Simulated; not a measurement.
# Cl8B2, PBE: a self-consistent calculation at fixed positions

Program: an electronic-structure code (development build), plane waves with its own PAW datasets. The cell is a crystal's, with a point defect. It was generated, and needn't be a real material.

## Input

Lengths are in Å, energies in eV and positions fractional. Keys for the starting density, mixing and convergence are left out.

```yaml
crystal:
  lattice:
    - [-3.761199, 4.143562, 3.554652]
    - [3.870543, -3.986175, 3.500855]
    - [3.759741, 3.984717, -3.378415]
  atoms:
    - { symbol: Cl, position: [0.343671, 0.793967, 0.554983] }
    - { symbol: Cl, position: [0.765868, 0.710688, 0.423598] }
    - { symbol: Cl, position: [0.791895, 0.822007, 0.972531] }
    - { symbol: Cl, position: [0.822273, 0.379679, 0.10538] }
    - { symbol: B, position: [0.625701, 0.194638, 0.435163] }
    - { symbol: Cl, position: [0.157754, 0.636443, 0.961812] }
    - { symbol: Cl, position: [0.328755, 0.210346, 0.039719] }
    - { symbol: Cl, position: [0.236482, 0.275782, 0.541435] }
    - { symbol: Cl, position: [0.102008, 0.86227, 0.230295] }
    - { symbol: B, position: [0.891205, 0.131127, 0.75545] }
kpoints:
  mp_grid: { grid: [4, 4, 3], shift: [0.5, 0.5, 0.0] }
magnetization:
  spin_polarized: false
scf:
  occupations: { method: cold, width: 0.0467 }
  lower_state_search: "off"
hamiltonian:
  pseudopotentials: { kind: paw }
  xc: pbe
total_charge: -2
basis:
  ecutwfc: 420
```

## Result

- Free energy: -8930.2221 eV per cell, -893.0222 eV per atom (its zero depends on the PAW datasets)
- Energy extrapolated to zero smearing: -8930.2214 eV per cell
- Valence electrons: 64
- k-points at the start of the run: 24
- Spin: not polarised

Electrons near each atom are the smooth valence density's integral over a sphere (radii in Å: Cl 1.28, B 1.15). The spheres may overlap, only waves up to 11 Å⁻¹ are summed, and the values aren't ionic charges.

| Atom | Electrons |
|---|---|
| Cl 1 | 6.13 |
| Cl 2 | 6.17 |
| Cl 3 | 6.21 |
| Cl 4 | 6.21 |
| B 5 | 1.86 |
| Cl 6 | 6.27 |
| Cl 7 | 6.18 |
| Cl 8 | 6.17 |
| Cl 9 | 6.32 |
| B 10 | 1.95 |

Long-wave Fourier components of the smooth valence density, as its integral over the cell times exp(-iG·r), in electrons:

| h k l | d, Å | Re | Im |
|---|---|---|---|
| 1 -1 0 | 5.564 | 2.91 | -7.14 |
| 0 0 1 | 5.556 | 3.96 | -6.01 |
| 1 0 0 | 5.443 | 6.76 | -4.39 |
| 0 1 0 | 5.260 | 1.03 | 5.67 |
| 0 1 -1 | 5.211 | -3.89 | -2.19 |
| 1 0 -1 | 5.097 | 3.84 | 6.09 |
| 1 -1 1 | 4.061 | -12.9 | -4.53 |
| 1 -1 -1 | 3.814 | 6.76 | -3.32 |
| 1 1 -1 | 3.524 | 1.54 | 7.46 |
| 1 0 1 | 3.265 | 7.70 | -0.08 |
| 2 -1 0 | 3.228 | -1.18 | 1.89 |
| 1 -2 1 | 3.166 | 5.56 | -2.70 |
| 0 1 1 | 3.158 | -0.80 | -1.10 |
| 0 1 -2 | 3.127 | 4.10 | 0.77 |

This state isn't known to be the ground state.
